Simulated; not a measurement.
# O8Cu4Sr4, PBE +U: a self-consistent calculation at fixed positions

Program: an electronic-structure code (development build), plane waves with its own PAW datasets. The cell matches entry 1525982 of the Crystallography Open Database, at 1.032 times its volume per atom.

## Input

Lengths are in Å, energies in eV and positions fractional. Keys for the starting density, mixing and convergence are left out.

```yaml
crystal:
  lattice:
    - [1.80488487, 8.24577721, -3.92506878]
    - [1.80488487, -8.24577721, 0.0]
    - [1.80488487, 8.24577721, 3.92506878]
  atoms:
    - { symbol: O, position: [0.346, 0.058, 0.596] }
    - { symbol: O, position: [0.846, 0.058, 0.096] }
    - { symbol: O, position: [0.154, 0.942, 0.904] }
    - { symbol: O, position: [0.654, 0.942, 0.404] }
    - { symbol: O, position: [0.4655, 0.819, 0.7155] }
    - { symbol: O, position: [0.9655, 0.819, 0.2155] }
    - { symbol: O, position: [0.0345, 0.181, 0.7845] }
    - { symbol: O, position: [0.5345, 0.181, 0.2845] }
    - { symbol: Cu, position: [0.406, 0.938, 0.656], spin: 1.0 }
    - { symbol: Cu, position: [0.906, 0.938, 0.156], spin: 1.0 }
    - { symbol: Cu, position: [0.094, 0.062, 0.844], spin: 1.0 }
    - { symbol: Cu, position: [0.594, 0.062, 0.344], spin: 1.0 }
    - { symbol: Sr, position: [0.035, 0.68, 0.285] }
    - { symbol: Sr, position: [0.535, 0.68, 0.785] }
    - { symbol: Sr, position: [0.465, 0.32, 0.215] }
    - { symbol: Sr, position: [0.965, 0.32, 0.715] }
kpoints:
  mp_grid: { grid: [4, 5, 4], shift: [0.0, 0.0, 0.0] }
magnetization:
  spin_polarized: true
scf:
  occupations: { method: fermi_dirac }
hamiltonian:
  pseudopotentials: { kind: paw }
  xc: pbe
  hubbard:
    projectors: all-electron-ortho-atomic
    sites: [{ species: Cu, l: d, u_eff: 5.44 }]
basis:
  ecutwfc: 420
```

## Result

- Free energy: -45219.8046 eV per cell, -2826.2378 eV per atom (its zero depends on the PAW datasets)
- Energy extrapolated to zero smearing: -45219.8041 eV per cell
- Valence electrons: 164
- k-points at the start of the run: 42 (the crystal's symmetry wasn't imposed)
- Spin: collinear
- Total spin moment of the cell: about 0.0 μB

Electrons near each atom are the smooth valence density's integral over a sphere (radii in Å: O 0.95, Cu 1.40, Sr 1.40). The spheres may overlap, only waves up to 11 Å⁻¹ are summed, and the values aren't ionic charges. The spin moments are the program's own, from other spheres that don't overlap.

| Atom | Electrons | Spin moment, μB |
|---|---|---|
| O 1 | 5.64 | 0.08 |
| O 2 | 5.64 | -0.08 |
| O 3 | 5.64 | -0.08 |
| O 4 | 5.64 | 0.08 |
| O 5 | 5.66 | 0.07 |
| O 6 | 5.66 | -0.07 |
| O 7 | 5.66 | -0.07 |
| O 8 | 5.66 | 0.07 |
| Cu 9 | 18.99 | 0.52 |
| Cu 10 | 18.99 | -0.52 |
| Cu 11 | 18.99 | -0.52 |
| Cu 12 | 18.99 | 0.52 |
| Sr 13 | 8.18 | 0.00 |
| Sr 14 | 8.18 | 0.00 |
| Sr 15 | 8.18 | 0.00 |
| Sr 16 | 8.18 | 0.00 |

Long-wave Fourier components of the smooth valence density, as its integral over the cell times exp(-iG·r), in electrons:

| h k l | d, Å | Re | Im |
|---|---|---|---|
| 1 -1 1 | 8.246 | 31.7 | 0.00 |
| 2 -2 2 | 4.123 | -5.00 | 0.00 |
| 0 1 -2 | 3.544 | -28.1 | 0.00 |
| 2 -1 0 | 3.544 | 28.1 | 0.00 |
| 0 1 0 | 3.526 | 74.3 | 0.00 |
| 1 0 1 | 3.526 | 74.3 | 0.00 |
| 1 -2 1 | 3.017 | 31.4 | 0.00 |
| 2 -1 2 | 3.017 | 31.4 | 0.00 |
| 1 -2 3 | 2.843 | -38.9 | 0.00 |
| 3 -2 1 | 2.843 | 38.8 | 0.00 |
| 3 -3 3 | 2.749 | -18.9 | 0.00 |
| 0 0 2 | 2.623 | -44.1 | 0.00 |
| 1 1 -1 | 2.623 | -44.1 | 0.00 |
| 1 -1 -1 | 2.623 | 44.1 | 0.00 |

This state isn't known to be the ground state.
